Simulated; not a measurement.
# Ru2Si2Ce, PBE: a self-consistent calculation at fixed positions

Program: an electronic-structure code (development build), plane waves with its own PAW datasets. The cell is strained, with displaced atoms. It was generated, and needn't be a real material.

## Input

Lengths are in Å, energies in eV and positions fractional. Keys for the starting density, mixing and convergence are left out.

```yaml
crystal:
  lattice:
    - [0.000118, 4.345415, -0.053579]
    - [4.232237, 0.000118, -0.004634]
    - [2.121599, 2.235461, -5.07499]
  atoms:
    - { symbol: Ru, position: [0.73817, 0.292903, 0.461344] }
    - { symbol: Ru, position: [0.23049, 0.758707, 0.5147] }
    - { symbol: Si, position: [0.335066, 0.352438, 0.2958] }
    - { symbol: Si, position: [0.598299, 0.559644, 0.77496] }
    - { symbol: Ce, position: [0.989549, 0.03314, 0.004761] }
kpoints:
  mp_grid: { grid: [5, 5, 4], shift: [0.0, 0.0, 0.0] }
magnetization:
  spin_polarized: false
scf:
  occupations: { method: tetrahedron }
  lower_state_search: "off"
hamiltonian:
  pseudopotentials: { kind: paw }
  xc: pbe
basis:
  ecutwfc: 420
```

## Result

- Free energy: -19607.7999 eV per cell, -3921.5600 eV per atom (its zero depends on the PAW datasets)
- Valence electrons: 52
- k-points at the start of the run: 51
- Spin: not polarised

Electrons near each atom are the smooth valence density's integral over a sphere (radii in Å: Ru 1.40, Si 1.40, Ce 1.40). The spheres may overlap, only waves up to 11 Å⁻¹ are summed, and the values aren't ionic charges.

| Atom | Electrons |
|---|---|
| Ru 1 | 15.31 |
| Ru 2 | 15.24 |
| Si 3 | 3.97 |
| Si 4 | 3.50 |
| Ce 5 | 9.27 |

Long-wave Fourier components of the smooth valence density, as its integral over the cell times exp(-iG·r), in electrons:

| h k l | d, Å | Re | Im |
|---|---|---|---|
| 0 0 1 | 5.045 | -18.2 | -2.17 |
| 1 0 1 | 4.027 | 7.45 | 0.87 |
| 1 0 0 | 3.955 | 4.67 | -0.05 |
| 0 1 1 | 3.906 | 2.86 | -1.56 |
| 0 1 0 | 3.900 | 0.98 | -1.81 |
| 1 1 1 | 3.031 | -12.9 | -0.42 |
| 1 -1 0 | 3.031 | -12.2 | -3.98 |
| 1 0 2 | 2.692 | -0.33 | -1.57 |
| 0 1 2 | 2.636 | 8.39 | -1.19 |
| 0 1 -1 | 2.630 | 8.65 | -1.29 |
| 1 0 -1 | 2.628 | 1.23 | 0.69 |
| 1 1 2 | 2.620 | 19.4 | 0.69 |
| 1 -1 1 | 2.617 | 18.8 | 6.15 |
| 1 -1 -1 | 2.581 | 19.0 | 4.02 |

This state isn't known to be the ground state.
